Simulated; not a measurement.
# NbF6Li2, PBE: a self-consistent calculation at fixed positions

Program: an electronic-structure code (development build), plane waves with its own PAW datasets. The cell is strained, with displaced atoms. It was generated, and needn't be a real material.

## Input

Lengths are in Å, energies in eV and positions fractional. Keys for the starting density, mixing and convergence are left out.

```yaml
crystal:
  lattice:
    - [2.424004, 4.165432, -0.05757]
    - [-2.412302, 4.158676, 0.084976]
    - [-0.132603, 0.014719, 4.455016]
  atoms:
    - { symbol: Nb, position: [0.010944, 0.055751, 0.002429] }
    - { symbol: F, position: [0.298149, 0.694912, 0.248516] }
    - { symbol: F, position: [0.053936, 0.324149, 0.289803] }
    - { symbol: F, position: [0.653718, 0.990747, 0.290075] }
    - { symbol: F, position: [0.04887, 0.616196, 0.74049] }
    - { symbol: F, position: [0.644203, 0.379533, 0.763698] }
    - { symbol: F, position: [0.335357, 0.008934, 0.703239] }
    - { symbol: Li, position: [0.361621, 0.314153, 0.477502] }
    - { symbol: Li, position: [0.702326, 0.707945, 0.51244] }
kpoints:
  mp_grid: { grid: [4, 4, 4], shift: [0.0, 0.0, 0.0] }
magnetization:
  spin_polarized: false
scf:
  occupations: { method: fermi_dirac }
  lower_state_search: "off"
hamiltonian:
  pseudopotentials: { kind: paw }
  xc: pbe
basis:
  ecutwfc: 420
```

## Result

- Free energy: -9819.6671 eV per cell, -1091.0741 eV per atom (its zero depends on the PAW datasets)
- Energy extrapolated to zero smearing: -9819.5688 eV per cell
- Valence electrons: 61
- k-points at the start of the run: 36
- Spin: not polarised

Electrons near each atom are the smooth valence density's integral over a sphere (radii in Å: Nb 1.40, F 0.96, Li 1.40). The spheres may overlap, only waves up to 11 Å⁻¹ are summed, and the values aren't ionic charges.

| Atom | Electrons |
|---|---|
| Nb 1 | 11.67 |
| F 2 | 6.77 |
| F 3 | 6.80 |
| F 4 | 6.78 |
| F 5 | 6.73 |
| F 6 | 6.76 |
| F 7 | 6.77 |
| Li 8 | 5.52 |
| Li 9 | 5.38 |

Long-wave Fourier components of the smooth valence density, as its integral over the cell times exp(-iG·r), in electrons:

| h k l | d, Å | Re | Im |
|---|---|---|---|
| 0 0 1 | 4.449 | -0.16 | -0.14 |
| 1 0 0 | 4.183 | 6.04 | -5.41 |
| 0 1 0 | 4.172 | 5.13 | -2.62 |
| 1 1 0 | 4.162 | 2.34 | -2.47 |
| 0 1 1 | 3.130 | 5.82 | -5.82 |
| 1 0 -1 | 3.123 | 9.37 | 1.40 |
| 1 1 1 | 3.050 | 13.5 | -1.37 |
| 1 1 -1 | 3.029 | 10.5 | -3.80 |
| 1 0 1 | 2.977 | 6.96 | -0.85 |
| 0 1 -1 | 2.964 | 4.27 | 2.33 |
| 1 -1 0 | 2.415 | -5.67 | 1.73 |
| 2 1 0 | 2.409 | -5.01 | -1.97 |
| 1 2 0 | 2.403 | -7.50 | -3.28 |
| 0 0 2 | 2.225 | -17.1 | 2.02 |

This state isn't known to be the ground state.
